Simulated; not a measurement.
# Nd2Co2C, PBE: a self-consistent calculation at fixed positions

Program: an electronic-structure code (development build), plane waves with its own PAW datasets. The cell is a crystal's, with a point defect. It was generated, and needn't be a real material.

## Input

Lengths are in Å, energies in eV and positions fractional. Keys for the starting density, mixing and convergence are left out.

```yaml
crystal:
  lattice:
    - [-2.010679, 3.056862, 4.423647]
    - [4.146405, 0.004374, 0.055511]
    - [2.017174, 3.000777, -4.38161]
  atoms:
    - { symbol: Nd, position: [0.241564, 0.731071, 0.821397] }
    - { symbol: Nd, position: [0.82638, 0.347275, 0.223429] }
    - { symbol: Co, position: [0.35444, 0.972944, 0.310271] }
    - { symbol: Co, position: [0.738654, 0.987593, 0.700468] }
    - { symbol: C, position: [0.021146, 0.022353, 0.966749] }
kpoints:
  mp_grid: { grid: [4, 5, 4], shift: [0.5, 0.5, 0.0] }
magnetization:
  spin_polarized: false
scf:
  occupations: { method: fermi_dirac }
  lower_state_search: "off"
hamiltonian:
  pseudopotentials: { kind: paw }
  xc: pbe
basis:
  ecutwfc: 420
```

## Result

- Free energy: -25160.4739 eV per cell, -5032.0948 eV per atom (its zero depends on the PAW datasets)
- Energy extrapolated to zero smearing: -25159.8497 eV per cell
- Valence electrons: 66
- k-points at the start of the run: 40
- Spin: not polarised

Electrons near each atom are the smooth valence density's integral over a sphere (radii in Å: Nd 1.40, Co 1.39, C 1.06). The spheres may overlap, only waves up to 11 Å⁻¹ are summed, and the values aren't ionic charges.

| Atom | Electrons |
|---|---|
| Nd 1 | 11.53 |
| Nd 2 | 11.54 |
| Co 3 | 16.59 |
| Co 4 | 17.17 |
| C 5 | 3.88 |

Long-wave Fourier components of the smooth valence density, as its integral over the cell times exp(-iG·r), in electrons:

| h k l | d, Å | Re | Im |
|---|---|---|---|
| 1 0 0 | 5.032 | -1.80 | 1.53 |
| 0 0 1 | 4.968 | -0.89 | 0.19 |
| 1 0 -1 | 4.429 | 15.7 | -7.51 |
| 0 1 0 | 3.794 | 24.7 | 4.52 |
| 1 -1 -1 | 3.716 | 25.0 | -11.5 |
| 0 1 1 | 3.424 | -19.2 | 5.23 |
| 1 -1 0 | 3.418 | -22.1 | 3.84 |
| 1 0 1 | 3.029 | -3.36 | 1.76 |
| 1 1 0 | 2.749 | 3.21 | -3.45 |
| 0 1 -1 | 2.725 | 2.07 | -3.02 |
| 2 -1 -1 | 2.687 | 4.38 | 4.99 |
| 1 -1 -2 | 2.671 | 5.11 | 4.36 |
| 2 0 -1 | 2.668 | -13.7 | 6.01 |
| 1 0 -2 | 2.640 | -14.0 | 0.03 |

This state isn't known to be the ground state.
